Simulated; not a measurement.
# Ce2H2Sn2Co2, r2SCAN: a self-consistent calculation at fixed positions

Program: an electronic-structure code (development build), plane waves with its own PAW datasets. The cell is a known structure type with other elements put in, then strained and with its atoms displaced. It was generated, and needn't be a real material.

## Input

Lengths are in Å, energies in eV and positions fractional. Keys for the starting density, mixing and convergence are left out.

```yaml
crystal:
  lattice:
    - [4.315303, -0.032328, 0.031408]
    - [-0.032328, 4.285278, -0.000372]
    - [0.060133, -0.000712, 8.376836]
  atoms:
    - { symbol: Ce, position: [0.292131, 0.240089, 0.675961] }
    - { symbol: Ce, position: [0.749122, 0.783027, 0.326723] }
    - { symbol: H, position: [0.269143, 0.714519, 0.514082] }
    - { symbol: H, position: [0.834951, 0.241553, 0.530248] }
    - { symbol: Sn, position: [0.252168, 0.224965, 0.167489] }
    - { symbol: Sn, position: [0.779921, 0.793327, 0.831476] }
    - { symbol: Co, position: [0.701797, 0.243688, 0.014184] }
    - { symbol: Co, position: [0.272059, 0.692189, 0.014126] }
kpoints:
  mp_grid: { grid: [4, 4, 2], shift: [0.5, 0.0, 0.0] }
magnetization:
  spin_polarized: false
scf:
  occupations: { method: fermi_dirac }
  lower_state_search: standard
hamiltonian:
  pseudopotentials: { kind: paw }
  xc: r2scan
basis:
  ecutwfc: 500
```

## Result

- Free energy: -35553.1559 eV per cell, -4444.1445 eV per atom (its zero depends on the PAW datasets)
- Energy extrapolated to zero smearing: -35552.9053 eV per cell
- Valence electrons: 88
- k-points at the start of the run: 16
- Spin: not polarised

Electrons near each atom are the smooth valence density's integral over a sphere (radii in Å: Ce 1.40, H 0.66, Sn 1.40, Co 1.39). The spheres may overlap, only waves up to 11 Å⁻¹ are summed, and the values aren't ionic charges.

| Atom | Electrons |
|---|---|
| Ce 1 | 9.20 |
| Ce 2 | 9.17 |
| H 3 | 0.63 |
| H 4 | 0.63 |
| Sn 5 | 12.61 |
| Sn 6 | 12.42 |
| Co 7 | 16.71 |
| Co 8 | 16.64 |

Long-wave Fourier components of the smooth valence density, as its integral over the cell times exp(-iG·r), in electrons:

| h k l | d, Å | Re | Im |
|---|---|---|---|
| 0 0 1 | 8.376 | 33.9 | -2.50 |
| 1 0 0 | 4.315 | -6.14 | -0.60 |
| 0 1 0 | 4.285 | 1.66 | -1.37 |
| 0 0 2 | 4.188 | 11.2 | -5.58 |
| 1 0 1 | 3.858 | -10.8 | 0.18 |
| 0 1 -1 | 3.815 | 2.50 | -1.62 |
| 0 1 1 | 3.815 | -8.54 | -0.58 |
| 1 0 -1 | 3.813 | 1.08 | -1.56 |
| 1 -1 0 | 3.063 | 0.57 | 2.32 |
| 1 0 2 | 3.027 | -26.3 | 2.61 |
| 1 1 0 | 3.018 | 1.34 | 11.2 |
| 0 1 -2 | 2.995 | 14.4 | -2.66 |
| 0 1 2 | 2.995 | -27.7 | 1.44 |
| 1 0 -2 | 2.984 | 15.6 | -3.74 |

This state isn't known to be the ground state.
